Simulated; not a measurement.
# Al2Ag2Te4, PBE: a self-consistent calculation at fixed positions

Program: an electronic-structure code (development build), plane waves with its own PAW datasets. The cell is disordered. It was generated, and needn't be a real material.

## Input

Lengths are in Å, energies in eV and positions fractional. Keys for the starting density, mixing and convergence are left out.

```yaml
crystal:
  lattice:
    - [5.62445, -1.060853, 0.621731]
    - [1.556492, 6.245861, -1.088771]
    - [-0.985744, 0.524939, 6.540016]
  atoms:
    - { symbol: Al, position: [0.059646, 0.132654, 0.032553] }
    - { symbol: Al, position: [0.369721, 0.282491, 0.646994] }
    - { symbol: Ag, position: [0.203014, 0.86918, 0.397755] }
    - { symbol: Ag, position: [0.566982, 0.218112, 0.210246] }
    - { symbol: Te, position: [0.699475, 0.700403, 0.216617] }
    - { symbol: Te, position: [0.313542, 0.731455, 0.852374] }
    - { symbol: Te, position: [0.746392, 0.933645, 0.672874] }
    - { symbol: Te, position: [0.847219, 0.470541, 0.782955] }
kpoints:
  mp_grid: { grid: [3, 3, 3], shift: [0.0, 0.0, 0.0] }
magnetization:
  spin_polarized: false
scf:
  occupations: { method: fermi_dirac }
  lower_state_search: "off"
hamiltonian:
  pseudopotentials: { kind: paw }
  xc: pbe
basis:
  ecutwfc: 420
```

## Result

- Free energy: -44172.9390 eV per cell, -5521.6174 eV per atom (its zero depends on the PAW datasets)
- Energy extrapolated to zero smearing: -44172.8661 eV per cell
- Valence electrons: 108
- k-points at the start of the run: 14
- Spin: not polarised

Electrons near each atom are the smooth valence density's integral over a sphere (radii in Å: Al 1.40, Ag 1.40, Te 1.40). The spheres may overlap, only waves up to 11 Å⁻¹ are summed, and the values aren't ionic charges.

| Atom | Electrons |
|---|---|
| Al 1 | 1.63 |
| Al 2 | 1.62 |
| Ag 3 | 17.81 |
| Ag 4 | 17.81 |
| Te 5 | 13.90 |
| Te 6 | 13.94 |
| Te 7 | 13.96 |
| Te 8 | 13.95 |

Long-wave Fourier components of the smooth valence density, as the integral over the cell of the density times exp(-iG·r), in electrons:

| h k l | d, Å | Re | Im |
|---|---|---|---|
| 0 0 1 | 6.575 | -1.13 | -2.25 |
| 0 1 0 | 6.474 | 9.25 | 22.5 |
| 1 0 0 | 5.746 | -12.0 | 13.7 |
| 0 1 -1 | 4.924 | -8.71 | 3.13 |
| 1 0 -1 | 4.436 | -5.10 | -10.9 |
| 1 1 0 | 4.368 | 8.71 | -2.39 |
| 0 1 1 | 4.355 | -23.4 | -15.1 |
| 1 -1 0 | 4.230 | -16.8 | -17.1 |
| 1 0 1 | 4.226 | -9.75 | 21.9 |
| 1 1 -1 | 3.858 | -9.41 | -0.07 |
| 1 -1 1 | 3.631 | -26.7 | -4.73 |
| 1 -1 -1 | 3.489 | 20.4 | 13.5 |
| 1 1 1 | 3.453 | 2.84 | -4.77 |
| 0 0 2 | 3.288 | -34.6 | 6.92 |

This state isn't known to be the ground state.
